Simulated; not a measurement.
# Ti3, r2SCAN: a self-consistent calculation at fixed positions

Program: an electronic-structure code (development build), plane waves with its own PAW datasets. The cell is a crystal's, with a point defect. It was generated, and needn't be a real material.

## Input

Lengths are in Å, energies in eV and positions fractional. Keys for the starting density, mixing and convergence are left out.

```yaml
crystal:
  lattice:
    - [4.300903, 0.138192, -0.004981]
    - [0.138192, 4.188964, -0.056443]
    - [-0.004699, -0.053248, 3.982865]
  atoms:
    - { symbol: Ti, position: [0.001871, 0.470459, 0.472281] }
    - { symbol: Ti, position: [0.494019, 0.010411, 0.520589] }
    - { symbol: Ti, position: [0.454163, 0.497016, 0.002086] }
kpoints:
  mp_grid: { grid: [4, 4, 5], shift: [0.0, 0.0, 0.5] }
magnetization:
  spin_polarized: false
scf:
  occupations: { method: cold, width: 0.0579 }
  lower_state_search: "off"
hamiltonian:
  pseudopotentials: { kind: paw }
  xc: r2scan
basis:
  ecutwfc: 500
```

## Result

- Free energy: -7509.8308 eV per cell, -2503.2769 eV per atom (its zero depends on the PAW datasets)
- Energy extrapolated to zero smearing: -7509.8306 eV per cell
- Valence electrons: 36
- k-points at the start of the run: 42
- Spin: not polarised

Electrons near each atom are the smooth valence density's integral over a sphere (radii in Å: Ti 1.40). The spheres may overlap, only waves up to 11 Å⁻¹ are summed, and the values aren't ionic charges.

| Atom | Electrons |
|---|---|
| Ti 1 | 10.67 |
| Ti 2 | 10.69 |
| Ti 3 | 10.74 |

Long-wave Fourier components of the smooth valence density, as its integral over the cell times exp(-iG·r), in electrons:

| h k l | d, Å | Re | Im |
|---|---|---|---|
| 1 0 0 | 4.294 | -8.76 | -3.11 |
| 0 1 0 | 4.181 | -8.87 | -2.50 |
| 0 0 1 | 3.982 | -8.56 | -0.52 |
| 1 1 0 | 3.098 | -7.52 | 1.22 |
| 0 1 -1 | 2.923 | -6.89 | -0.56 |
| 1 0 -1 | 2.921 | -6.55 | 0.42 |
| 1 0 1 | 2.918 | -6.56 | -3.59 |
| 1 -1 0 | 2.903 | -6.86 | 2.49 |
| 0 1 1 | 2.846 | -7.00 | 3.70 |
| 1 1 -1 | 2.470 | 17.9 | 2.51 |
| 1 1 1 | 2.421 | 17.2 | 2.81 |
| 1 -1 1 | 2.366 | 17.3 | 1.21 |
| 1 -1 -1 | 2.326 | 16.5 | 0.83 |
| 2 0 0 | 2.147 | 14.9 | 3.22 |

This state isn't known to be the ground state.
